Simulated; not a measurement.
# TlAuBi, r2SCAN: a self-consistent calculation at fixed positions

Program: an electronic-structure code (development build), plane waves with its own PAW datasets. The cell is a known structure type with other elements put in, then strained and with its atoms displaced. It was generated, and needn't be a real material.

## Input

Lengths are in Å, energies in eV and positions fractional. Keys for the starting density, mixing and convergence are left out.

```yaml
crystal:
  lattice:
    - [-0.003712, 3.494123, 3.514529]
    - [3.497132, -0.017406, 3.528222]
    - [3.486395, 3.497079, -0.006668]
  atoms:
    - { symbol: Tl, position: [0.061111, 0.96169, 0.057925] }
    - { symbol: Au, position: [0.263722, 0.216288, 0.254396] }
    - { symbol: Bi, position: [0.498874, 0.524951, 0.496818] }
kpoints:
  mp_grid: { grid: [5, 5, 5], shift: [0.5, 0.5, 0.5] }
magnetization:
  spin_polarized: false
scf:
  occupations: { method: cold, width: 0.105 }
  lower_state_search: "off"
hamiltonian:
  pseudopotentials: { kind: paw }
  xc: r2scan
basis:
  ecutwfc: 500
```

## Result

- Free energy: -37032.6677 eV per cell, -12344.2226 eV per atom (its zero depends on the PAW datasets)
- Energy extrapolated to zero smearing: -37032.6678 eV per cell
- Valence electrons: 47
- k-points at the start of the run: 63
- Spin: not polarised

Electrons near each atom are the smooth valence density's integral over a sphere (radii in Å: Tl 1.40, Au 1.40, Bi 1.40). The spheres may overlap, only waves up to 11 Å⁻¹ are summed, and the values aren't ionic charges.

| Atom | Electrons |
|---|---|
| Tl 1 | 11.32 |
| Au 2 | 17.86 |
| Bi 3 | 12.78 |

Long-wave Fourier components of the smooth valence density, as its integral over the cell times exp(-iG·r), in electrons:

| h k l | d, Å | Re | Im |
|---|---|---|---|
| 0 1 0 | 4.066 | 1.63 | -10.4 |
| 0 0 1 | 4.050 | -2.24 | -17.8 |
| 1 0 0 | 4.045 | -3.15 | -17.8 |
| 1 1 1 | 4.039 | -3.72 | 11.4 |
| 1 1 0 | 3.525 | 3.89 | -4.18 |
| 1 0 1 | 3.504 | 1.87 | -3.67 |
| 0 1 1 | 3.494 | 4.00 | -4.64 |
| 0 1 -1 | 2.492 | 20.1 | 4.35 |
| 1 2 1 | 2.484 | 20.4 | -0.21 |
| 1 -1 0 | 2.479 | 19.7 | -5.03 |
| 1 0 -1 | 2.479 | 21.3 | -0.75 |
| 2 1 1 | 2.478 | 19.2 | -4.86 |
| 1 1 2 | 2.469 | 19.1 | -4.12 |
| 1 2 0 | 2.128 | -3.02 | 9.20 |

This state isn't known to be the ground state.
